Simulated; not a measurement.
# O3Pu2, PBEsol +U with spin-orbit coupling: a self-consistent calculation at fixed positions

Program: an electronic-structure code (development build), plane waves with its own PAW datasets. The cell matches entry 1539160 of the Crystallography Open Database, at 1.045 times its volume per atom.

## Input

Lengths are in Å, energies in eV and positions fractional. Keys for the starting density, mixing and convergence are left out.

```yaml
crystal:
  lattice:
    - [3.896415, 0.0, 0.0]
    - [-1.948207, 3.374397, 0.0]
    - [0.0, 0.0, 6.044516]
  atoms:
    - { symbol: O, position: [0.3333, 0.6667, 0.63] }
    - { symbol: O, position: [0.6667, 0.3333, 0.37] }
    - { symbol: O, position: [0.0, 0.0, 0.0] }
    - { symbol: Pu, position: [0.3333, 0.6667, 0.235] }
    - { symbol: Pu, position: [0.6667, 0.3333, 0.765] }
kpoints:
  mp_grid: { grid: [5, 5, 3], shift: [0.0, 0.0, 0.5] }
magnetization:
  noncollinear: true
  spin_orbit: true
scf:
  occupations: { method: cold, width: 0.0138 }
hamiltonian:
  pseudopotentials: { kind: paw_fr }
  xc: pbesol
  hubbard:
    projectors: all-electron-ortho-atomic
    sites: [{ species: Pu, l: f, u_eff: 2.17 }]
basis:
  ecutwfc: 420
```

## Result

- Free energy: -31635.2680 eV per cell, -6327.0536 eV per atom (its zero depends on the PAW datasets)
- Energy extrapolated to zero smearing: -31635.2680 eV per cell
- Valence electrons: 50
- k-points at the start of the run: 24
- Spin: spinor wavefunctions, with every site's spin moment under 0.01 μB

Electrons near each atom are the smooth valence density's integral over a sphere (radii in Å: O 0.95, Pu 1.40). The spheres may overlap, only waves up to 11 Å⁻¹ are summed, and the values aren't ionic charges.

| Atom | Electrons |
|---|---|
| O 1 | 5.66 |
| O 2 | 5.66 |
| O 3 | 5.55 |
| Pu 4 | 13.17 |
| Pu 5 | 13.17 |

Eigenvalues of the Hubbard occupation matrices (spin and orbital together):

- Pu 4 5f: 0.03 0.03 0.03 0.03 0.03 0.03 0.05 0.05 0.54 0.54 0.97 0.97 0.98 0.98
- Pu 5 5f: 0.03 0.03 0.03 0.03 0.03 0.03 0.05 0.05 0.54 0.54 0.97 0.97 0.98 0.98

Long-wave Fourier components of the smooth valence density, as the integral over the cell of the density times exp(-iG·r), in electrons:

| h k l | d, Å | Re | Im |
|---|---|---|---|
| 0 0 1 | 6.045 | 0.33 | 0.00 |
| 1 0 0 | 3.374 | -8.58 | 0.00 |
| 0 1 0 | 3.374 | -8.58 | 0.00 |
| 1 -1 0 | 3.374 | -8.60 | 0.00 |
| 0 0 2 | 3.022 | -10.8 | 0.00 |
| 0 1 1 | 2.946 | 13.7 | 0.00 |
| 0 1 -1 | 2.946 | -0.11 | 0.00 |
| 1 0 1 | 2.946 | -0.11 | 0.00 |
| 1 0 -1 | 2.946 | 13.7 | 0.00 |
| 1 -1 1 | 2.946 | 13.7 | 0.00 |
| 1 -1 -1 | 2.946 | -0.11 | 0.00 |
| 1 0 2 | 2.251 | 0.64 | 0.00 |
| 1 0 -2 | 2.251 | 15.9 | 0.00 |
| 0 1 2 | 2.251 | 15.9 | 0.00 |

A later search on this cell and these settings reached a state 619 meV per atom lower, so the state above isn't the ground state. An open f shell has many self-consistent states, and a run often ends in a higher one.
